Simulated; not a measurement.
# Hg2Cl8PdRb2, PBE: a self-consistent calculation at fixed positions

Program: an electronic-structure code (development build), plane waves with its own PAW datasets. The cell is a slab in vacuum. It was generated, and needn't be a real material.

## Input

Lengths are in Å, energies in eV and positions fractional. Keys for the starting density, mixing and convergence are left out.

```yaml
crystal:
  lattice:
    - [11.147077, 0.0, 0.0]
    - [-2.631209, -9.782146, 0.0]
    - [0.0, 0.0, 13.519308]
  atoms:
    - { symbol: Hg, position: [0.526639, 0.518129, 0.191799] }
    - { symbol: Hg, position: [0.159803, 0.313082, 0.148181] }
    - { symbol: Cl, position: [0.35625, 0.575515, 0.216029] }
    - { symbol: Cl, position: [0.331467, 0.247583, 0.126831] }
    - { symbol: Cl, position: [0.171373, 0.798678, 0.147753] }
    - { symbol: Cl, position: [0.018748, 0.047906, 0.1897] }
    - { symbol: Cl, position: [0.522859, 0.035195, 0.215813] }
    - { symbol: Cl, position: [0.668508, 0.793098, 0.154443] }
    - { symbol: Pd, position: [0.10777, 0.971678, 0.049943] }
    - { symbol: Rb, position: [0.402861, 0.824489, 0.003222] }
    - { symbol: Rb, position: [0.795887, 0.119213, 0.102749] }
    - { symbol: Cl, position: [0.693632, 0.415254, 0.18828] }
    - { symbol: Cl, position: [0.996084, 0.420267, 0.175975] }
kpoints:
  mp_grid: { grid: [2, 2, 1], shift: [0.5, 0.0, 0.0] }
magnetization:
  spin_polarized: false
scf:
  occupations: { method: gaussian, width: 0.1966 }
  lower_state_search: "off"
hamiltonian:
  pseudopotentials: { kind: paw }
  xc: pbe
basis:
  ecutwfc: 420
```

## Result

- Free energy: -49777.7869 eV per cell, -3829.0605 eV per atom (its zero depends on the PAW datasets)
- Energy extrapolated to zero smearing: -49777.6753 eV per cell
- Valence electrons: 132
- k-points at the start of the run: 2
- Spin: not polarised

Electrons near each atom are the smooth valence density's integral over a sphere (radii in Å: Hg 1.40, Cl 1.28, Pd 1.40, Rb 1.40). The spheres may overlap, only waves up to 11 Å⁻¹ are summed, and the values aren't ionic charges.

| Atom | Electrons |
|---|---|
| Hg 1 | 18.71 |
| Hg 2 | 18.66 |
| Cl 3 | 6.35 |
| Cl 4 | 6.28 |
| Cl 5 | 6.10 |
| Cl 6 | 6.19 |
| Cl 7 | 6.04 |
| Cl 8 | 6.10 |
| Pd 9 | 17.00 |
| Rb 10 | 7.42 |
| Rb 11 | 7.45 |
| Cl 12 | 6.18 |
| Cl 13 | 6.16 |

Long-wave Fourier components of the smooth valence density, as its integral over the cell times exp(-iG·r), in electrons:

| h k l | d, Å | Re | Im |
|---|---|---|---|
| 0 0 1 | 13.519 | 73.9 | -93.0 |
| 1 0 0 | 10.764 | -2.63 | -24.9 |
| 0 1 0 | 9.782 | -0.41 | -11.3 |
| 1 0 1 | 8.421 | -4.02 | -12.7 |
| 1 0 -1 | 8.421 | 18.8 | -26.5 |
| 1 -1 0 | 8.408 | 29.7 | 12.2 |
| 0 1 1 | 7.925 | -1.52 | 10.6 |
| 0 1 -1 | 7.925 | 26.8 | -18.9 |
| 1 -1 1 | 7.139 | 28.2 | -21.3 |
| 1 -1 -1 | 7.139 | 3.27 | 28.5 |
| 0 0 2 | 6.760 | -24.0 | -83.0 |
| 1 1 0 | 6.453 | 20.1 | -21.1 |
| 1 1 1 | 5.824 | 3.15 | -25.7 |
| 1 1 -1 | 5.824 | 21.9 | -5.16 |

This state isn't known to be the ground state.
